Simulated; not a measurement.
# CoSe4SnTl2, revPBE +U: a self-consistent calculation at fixed positions

Program: an electronic-structure code (development build), plane waves with its own PAW datasets. The cell is a known structure type with other elements put in, then strained and with its atoms displaced. It was generated, and needn't be a real material.

## Input

Lengths are in Å, energies in eV and positions fractional. Keys for the starting density, mixing and convergence are left out.

```yaml
crystal:
  lattice:
    - [-0.020974, 6.120137, -0.043346]
    - [5.980889, -0.020974, -0.056505]
    - [3.036359, 3.092848, -6.013855]
  atoms:
    - { symbol: Co, position: [0.991296, 0.994448, 0.002212] }
    - { symbol: Se, position: [0.37301, 0.320635, 0.765016] }
    - { symbol: Se, position: [0.661067, 0.129337, 0.249808] }
    - { symbol: Se, position: [0.876509, 0.90018, 0.758777] }
    - { symbol: Se, position: [0.111816, 0.614185, 0.275076] }
    - { symbol: Sn, position: [0.496869, 0.482311, 0.006566] }
    - { symbol: Tl, position: [0.751221, 0.206072, 0.514181] }
    - { symbol: Tl, position: [0.25807, 0.748581, 0.49922] }
kpoints:
  mp_grid: { grid: [4, 4, 3], shift: [0.0, 0.5, 0.5] }
magnetization:
  spin_polarized: true
scf:
  occupations: { method: fermi_dirac }
hamiltonian:
  pseudopotentials: { kind: paw }
  xc: revpbe
  hubbard:
    projectors: atomic
    sites: [{ species: Co, l: d, u: 4.23, j: 0.84 }]
    double_counting: amf
basis:
  ecutwfc: 420
```

## Result

- Free energy: -55963.2913 eV per cell, -6995.4114 eV per atom (its zero depends on the PAW datasets)
- Energy extrapolated to zero smearing: -55963.2410 eV per cell
- Valence electrons: 121
- k-points at the start of the run: 24
- Spin: collinear
- Total spin moment of the cell: about 0.0 μB

Electrons near each atom are the smooth valence density's integral over a sphere (radii in Å: Co 1.39, Se 1.40, Sn 1.40, Tl 1.40). The spheres may overlap, only waves up to 11 Å⁻¹ are summed, and the values aren't ionic charges. The spin moments are the program's own, from other spheres that don't overlap.

| Atom | Electrons | Spin moment, μB |
|---|---|---|
| Co 1 | 16.26 | -0.01 |
| Se 2 | 15.11 | -0.01 |
| Se 3 | 15.22 | 0.01 |
| Se 4 | 15.23 | 0.00 |
| Se 5 | 15.12 | 0.01 |
| Sn 6 | 12.22 | 0.00 |
| Tl 7 | 11.59 | 0.00 |
| Tl 8 | 11.41 | 0.00 |

Eigenvalues of the Hubbard occupation matrices (spin up; spin down):

- Co 1 3d: 0.06 0.95 0.97 0.97 0.98; 0.07 0.95 0.96 0.97 0.98

Long-wave Fourier components of the smooth valence density, as its integral over the cell times exp(-iG·r), in electrons:

| h k l | d, Å | Re | Im |
|---|---|---|---|
| 0 0 1 | 5.963 | 5.74 | 0.34 |
| 1 0 1 | 5.477 | 4.39 | -0.93 |
| 1 0 0 | 5.413 | 6.88 | 3.15 |
| 0 1 1 | 5.387 | 7.20 | 3.23 |
| 0 1 0 | 5.305 | 11.0 | -5.73 |
| 1 -1 0 | 4.292 | 6.05 | 2.61 |
| 1 1 1 | 4.262 | 6.74 | -3.12 |
| 1 1 2 | 3.506 | 32.3 | -45.0 |
| 1 -1 -1 | 3.489 | 37.6 | -48.8 |
| 1 -1 1 | 3.478 | 45.5 | 41.8 |
| 1 1 0 | 3.429 | 36.7 | 50.0 |
| 1 0 2 | 3.356 | 5.87 | 0.22 |
| 0 1 2 | 3.340 | -0.28 | 2.03 |
| 1 0 -1 | 3.312 | 1.11 | 3.68 |

This state isn't known to be the ground state.
